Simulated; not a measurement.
# S6Tl2As2Sn, PBE: a self-consistent calculation at fixed positions

Program: an electronic-structure code (development build), plane waves with its own PAW datasets. The cell is a crystal's, with a point defect. It was generated, and needn't be a real material. It carries a charge of -1 e.

## Input

Lengths are in Å, energies in eV and positions fractional. Keys for the starting density, mixing and convergence are left out.

```yaml
crystal:
  lattice:
    - [6.69208, -0.05498, -0.038577]
    - [-3.393654, 5.736882, 0.076239]
    - [-0.041373, 0.070526, 7.252094]
  atoms:
    - { symbol: S, position: [0.988378, 0.993849, 0.008638] }
    - { symbol: Tl, position: [0.363692, 0.700833, 0.410665] }
    - { symbol: Tl, position: [0.658996, 0.362448, 0.609937] }
    - { symbol: As, position: [0.308836, 0.700051, 0.926912] }
    - { symbol: As, position: [0.66642, 0.324344, 0.08562] }
    - { symbol: S, position: [0.200835, 0.364273, 0.760833] }
    - { symbol: Sn, position: [0.672622, 0.839767, 0.753681] }
    - { symbol: S, position: [0.08525, 0.773584, 0.78187] }
    - { symbol: S, position: [0.822167, 0.668592, 0.228962] }
    - { symbol: S, position: [0.326957, 0.087826, 0.25461] }
    - { symbol: S, position: [0.862921, 0.206406, 0.233159] }
kpoints:
  mp_grid: { grid: [3, 3, 3], shift: [0.5, 0.0, 0.5] }
magnetization:
  spin_polarized: false
scf:
  occupations: { method: cold, width: 0.052 }
  lower_state_search: "off"
hamiltonian:
  pseudopotentials: { kind: paw }
  xc: pbe
total_charge: -1
basis:
  ecutwfc: 420
```

## Result

- Free energy: -44028.4699 eV per cell, -4002.5882 eV per atom (its zero depends on the PAW datasets)
- Energy extrapolated to zero smearing: -44028.4701 eV per cell
- Valence electrons: 107
- k-points at the start of the run: 14
- Spin: not polarised

Electrons near each atom are the smooth valence density's integral over a sphere (radii in Å: S 1.32, Tl 1.40, As 1.40, Sn 1.40). The spheres may overlap, only waves up to 11 Å⁻¹ are summed, and the values aren't ionic charges.

| Atom | Electrons |
|---|---|
| S 1 | 5.15 |
| Tl 2 | 11.21 |
| Tl 3 | 11.19 |
| As 4 | 14.44 |
| As 5 | 14.34 |
| S 6 | 5.22 |
| Sn 7 | 12.34 |
| S 8 | 5.48 |
| S 9 | 5.30 |
| S 10 | 5.27 |
| S 11 | 5.38 |

Long-wave Fourier components of the smooth valence density, as the integral over the cell of the density times exp(-iG·r), in electrons:

| h k l | d, Å | Re | Im |
|---|---|---|---|
| 0 0 1 | 7.251 | 13.6 | 7.12 |
| 1 -1 0 | 5.814 | -14.4 | 1.50 |
| 1 0 0 | 5.732 | -16.3 | 7.29 |
| 0 1 0 | 5.708 | -8.52 | 11.0 |
| 1 -1 -1 | 4.580 | 7.84 | -7.37 |
| 0 1 1 | 4.528 | -10.8 | -0.55 |
| 1 0 1 | 4.497 | 6.67 | -2.29 |
| 1 0 -1 | 4.496 | 4.06 | 1.20 |
| 1 -1 1 | 4.493 | -15.5 | 3.64 |
| 0 1 -1 | 4.443 | 16.5 | 0.66 |
| 0 0 2 | 3.625 | -5.57 | -1.18 |
| 2 -1 0 | 3.345 | 26.5 | 5.70 |
| 1 -2 0 | 3.331 | 35.6 | 6.30 |
| 1 1 0 | 3.285 | 25.7 | -2.44 |

This state isn't known to be the ground state.
